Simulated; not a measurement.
# Cl6MnRb2Na, a composed functional: a self-consistent calculation at fixed positions

Program: an electronic-structure code (development build), plane waves with its own PAW datasets. The cell is a known structure type with other elements put in, then strained and with its atoms displaced. It was generated, and needn't be a real material.

## Input

Lengths are in Å, energies in eV and positions fractional. Keys for the starting density, mixing and convergence are left out.

```yaml
crystal:
  lattice:
    - [-0.021727, 6.954402, -0.072258]
    - [6.905799, -0.021727, 0.0187]
    - [3.428346, 3.519233, -5.136943]
  atoms:
    - { symbol: Cl, position: [0.206167, 0.223016, 0.557019] }
    - { symbol: Cl, position: [0.756815, 0.762584, 0.480632] }
    - { symbol: Mn, position: [0.946836, 0.962035, 0.078488] }
    - { symbol: Rb, position: [0.750332, 0.280879, 0.45324] }
    - { symbol: Rb, position: [0.234657, 0.73101, 0.513342] }
    - { symbol: Cl, position: [0.204958, 0.195817, 0.979061] }
    - { symbol: Cl, position: [0.213279, 0.809362, 0.970724] }
    - { symbol: Cl, position: [0.824599, 0.821329, 0.945988] }
    - { symbol: Cl, position: [0.809747, 0.227496, 0.044667] }
    - { symbol: Na, position: [0.479814, 0.495768, 0.032842] }
kpoints:
  mp_grid: { grid: [3, 3, 4], shift: [0.5, 0.5, 0.0] }
magnetization:
  spin_polarized: false
scf:
  occupations: { method: fermi_dirac }
  lower_state_search: "off"
hamiltonian:
  pseudopotentials: { kind: paw }
  xc: { exchange: { b88: 0.7, slater: 0.3 }, correlation: pbe }
basis:
  ecutwfc: 420
```

## Result

- Free energy: -18232.9856 eV per cell, -1823.2986 eV per atom (its zero depends on the PAW datasets)
- Energy extrapolated to zero smearing: -18232.8215 eV per cell
- Valence electrons: 84
- k-points at the start of the run: 19
- Spin: not polarised

Electrons near each atom are the smooth valence density's integral over a sphere (radii in Å: Cl 1.28, Mn 1.40, Rb 1.40, Na 1.40). The spheres may overlap, only waves up to 11 Å⁻¹ are summed, and the values aren't ionic charges.

| Atom | Electrons |
|---|---|
| Cl 1 | 6.23 |
| Cl 2 | 6.36 |
| Mn 3 | 16.18 |
| Rb 4 | 7.46 |
| Rb 5 | 7.44 |
| Cl 6 | 6.48 |
| Cl 7 | 6.36 |
| Cl 8 | 6.39 |
| Cl 9 | 6.44 |
| Na 10 | 8.21 |

Long-wave Fourier components of the smooth valence density, as its integral over the cell times exp(-iG·r), in electrons:

| h k l | d, Å | Re | Im |
|---|---|---|---|
| 1 0 1 | 5.805 | 17.1 | -1.38 |
| 0 1 0 | 5.736 | 11.7 | 2.40 |
| 0 1 1 | 5.708 | 9.48 | -1.34 |
| 1 0 0 | 5.694 | 14.9 | 2.83 |
| 0 0 1 | 5.109 | 17.0 | -5.81 |
| 1 -1 0 | 4.915 | 20.1 | 0.87 |
| 1 1 1 | 4.885 | 20.2 | -3.61 |
| 1 -1 1 | 3.575 | 20.7 | -1.29 |
| 1 1 2 | 3.550 | 18.6 | -8.09 |
| 1 1 0 | 3.512 | 20.2 | 5.36 |
| 1 -1 -1 | 3.510 | 17.9 | 3.69 |
| 2 0 1 | 3.477 | 23.7 | 5.91 |
| 0 2 1 | 3.453 | 21.9 | 0.18 |
| 1 0 2 | 3.084 | 3.11 | -5.43 |

This state isn't known to be the ground state.
